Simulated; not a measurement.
# HfNi5, PBE: a self-consistent calculation at fixed positions

Program: an electronic-structure code (development build), plane waves with its own PAW datasets. The cell is a known structure type with other elements put in, at an estimated volume. It was generated, and needn't be a real material.

## Input

Lengths are in Å, energies in eV and positions fractional. Keys for the starting density, mixing and convergence are left out.

```yaml
crystal:
  lattice:
    - [0.0, 3.445224, 3.445224]
    - [3.445224, 0.0, 3.445224]
    - [3.445224, 3.445224, 0.0]
  atoms:
    - { symbol: Hf, position: [0.0, 0.0, 0.0] }
    - { symbol: Ni, position: [0.25, 0.25, 0.25] }
    - { symbol: Ni, position: [0.625, 0.625, 0.625] }
    - { symbol: Ni, position: [0.125, 0.625, 0.625] }
    - { symbol: Ni, position: [0.625, 0.625, 0.125] }
    - { symbol: Ni, position: [0.625, 0.125, 0.625] }
kpoints:
  mp_grid: { grid: [5, 5, 5], shift: [0.0, 0.0, 0.0] }
magnetization:
  spin_polarized: false
scf:
  occupations: { method: fermi_dirac }
  lower_state_search: "off"
hamiltonian:
  pseudopotentials: { kind: paw }
  xc: pbe
basis:
  ecutwfc: 420
```

## Result

- Free energy: -44921.7677 eV per cell, -7486.9613 eV per atom (its zero depends on the PAW datasets)
- Energy extrapolated to zero smearing: -44921.6231 eV per cell
- Valence electrons: 116
- k-points at the start of the run: 10
- Spin: not polarised

Electrons near each atom are the smooth valence density's integral over a sphere (radii in Å: Hf 1.40, Ni 1.38). The spheres may overlap, only waves up to 11 Å⁻¹ are summed, and the values aren't ionic charges.

| Atom | Electrons |
|---|---|
| Hf 1 | 23.78 |
| Ni 2 | 17.30 |
| Ni 3 | 17.89 |
| Ni 4 | 17.89 |
| Ni 5 | 17.89 |
| Ni 6 | 17.89 |

Long-wave Fourier components of the smooth valence density, as its integral over the cell times exp(-iG·r), in electrons:

| h k l | d, Å | Re | Im |
|---|---|---|---|
| 0 0 1 | 3.978 | -1.28 | 6.29 |
| 0 1 0 | 3.978 | -1.28 | 6.29 |
| 1 0 0 | 3.978 | -1.28 | 6.29 |
| 1 1 1 | 3.978 | -1.28 | -6.29 |
| 0 1 1 | 3.445 | 4.34 | 0.00 |
| 1 0 1 | 3.445 | 4.34 | 0.00 |
| 1 1 0 | 3.445 | 4.34 | 0.00 |
| 0 1 -1 | 2.436 | 26.8 | 0.00 |
| 1 0 -1 | 2.436 | 26.8 | 0.00 |
| 1 1 2 | 2.436 | 26.8 | 0.00 |
| 1 2 1 | 2.436 | 26.8 | 0.00 |
| 1 -1 0 | 2.436 | 26.8 | 0.00 |
| 2 1 1 | 2.436 | 26.8 | 0.00 |
| 0 1 2 | 2.078 | 27.9 | 26.0 |

This state isn't known to be the ground state.
